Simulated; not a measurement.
# BiAgCs2Sr6, r2SCAN with spin-orbit coupling: a self-consistent calculation at fixed positions

Program: an electronic-structure code (development build), plane waves with its own PAW datasets. The cell is a known structure type with other elements put in, at an estimated volume. It was generated, and needn't be a real material.

## Input

Lengths are in Å, energies in eV and positions fractional. Keys for the starting density, mixing and convergence are left out.

```yaml
crystal:
  lattice:
    - [0.0, 5.668476, 5.668476]
    - [5.668476, 0.0, 5.668476]
    - [5.668476, 5.668476, 0.0]
  atoms:
    - { symbol: Bi, position: [0.0, 0.0, 0.0] }
    - { symbol: Ag, position: [0.5, 0.5, 0.5] }
    - { symbol: Cs, position: [0.75, 0.75, 0.75] }
    - { symbol: Cs, position: [0.25, 0.25, 0.25] }
    - { symbol: Sr, position: [0.7522, 0.7522, 0.2478] }
    - { symbol: Sr, position: [0.2478, 0.2478, 0.7522] }
    - { symbol: Sr, position: [0.2478, 0.7522, 0.7522] }
    - { symbol: Sr, position: [0.7522, 0.2478, 0.2478] }
    - { symbol: Sr, position: [0.7522, 0.2478, 0.7522] }
    - { symbol: Sr, position: [0.2478, 0.7522, 0.2478] }
kpoints:
  mp_grid: { grid: [3, 3, 3], shift: [0.0, 0.0, 0.0] }
magnetization:
  noncollinear: true
  spin_orbit: true
scf:
  occupations: { method: fermi_dirac, width: 0.0572 }
hamiltonian:
  pseudopotentials: { kind: paw_fr }
  xc: r2scan
basis:
  ecutwfc: 500
```

## Result

- Free energy: -52619.1235 eV per cell, -5261.9124 eV per atom (its zero depends on the PAW datasets)
- Energy extrapolated to zero smearing: -52619.0656 eV per cell
- Valence electrons: 112
- k-points at the start of the run: 4
- Spin: spinor wavefunctions, with every site's spin moment under 0.01 μB

Electrons near each atom are the smooth valence density's integral over a sphere (radii in Å: Bi 1.40, Ag 1.40, Cs 1.40, Sr 1.40). The spheres may overlap, only waves up to 11 Å⁻¹ are summed, and the values aren't ionic charges.

| Atom | Electrons |
|---|---|
| Bi 1 | 13.57 |
| Ag 2 | 18.33 |
| Cs 3 | 6.71 |
| Cs 4 | 6.71 |
| Sr 5 | 8.16 |
| Sr 6 | 8.16 |
| Sr 7 | 8.16 |
| Sr 8 | 8.16 |
| Sr 9 | 8.16 |
| Sr 10 | 8.16 |

Long-wave Fourier components of the smooth valence density, as its integral over the cell times exp(-iG·r), in electrons:

| h k l | d, Å | Re | Im |
|---|---|---|---|
| 0 1 0 | 6.545 | -3.79 | 0.00 |
| 1 0 0 | 6.545 | -3.79 | 0.00 |
| 1 1 1 | 6.545 | -3.79 | 0.00 |
| 0 0 1 | 6.545 | -3.79 | 0.00 |
| 0 1 1 | 5.668 | 32.0 | 0.00 |
| 1 0 1 | 5.668 | 32.0 | 0.00 |
| 1 1 0 | 5.668 | 32.0 | 0.00 |
| 0 1 -1 | 4.008 | 22.5 | 0.00 |
| 1 0 -1 | 4.008 | 22.5 | 0.00 |
| 1 1 2 | 4.008 | 22.5 | 0.00 |
| 1 2 1 | 4.008 | 22.5 | 0.00 |
| 1 -1 0 | 4.008 | 22.5 | 0.00 |
| 2 1 1 | 4.008 | 22.5 | 0.00 |
| 0 1 2 | 3.418 | -4.65 | 0.00 |

This state isn't known to be the ground state.
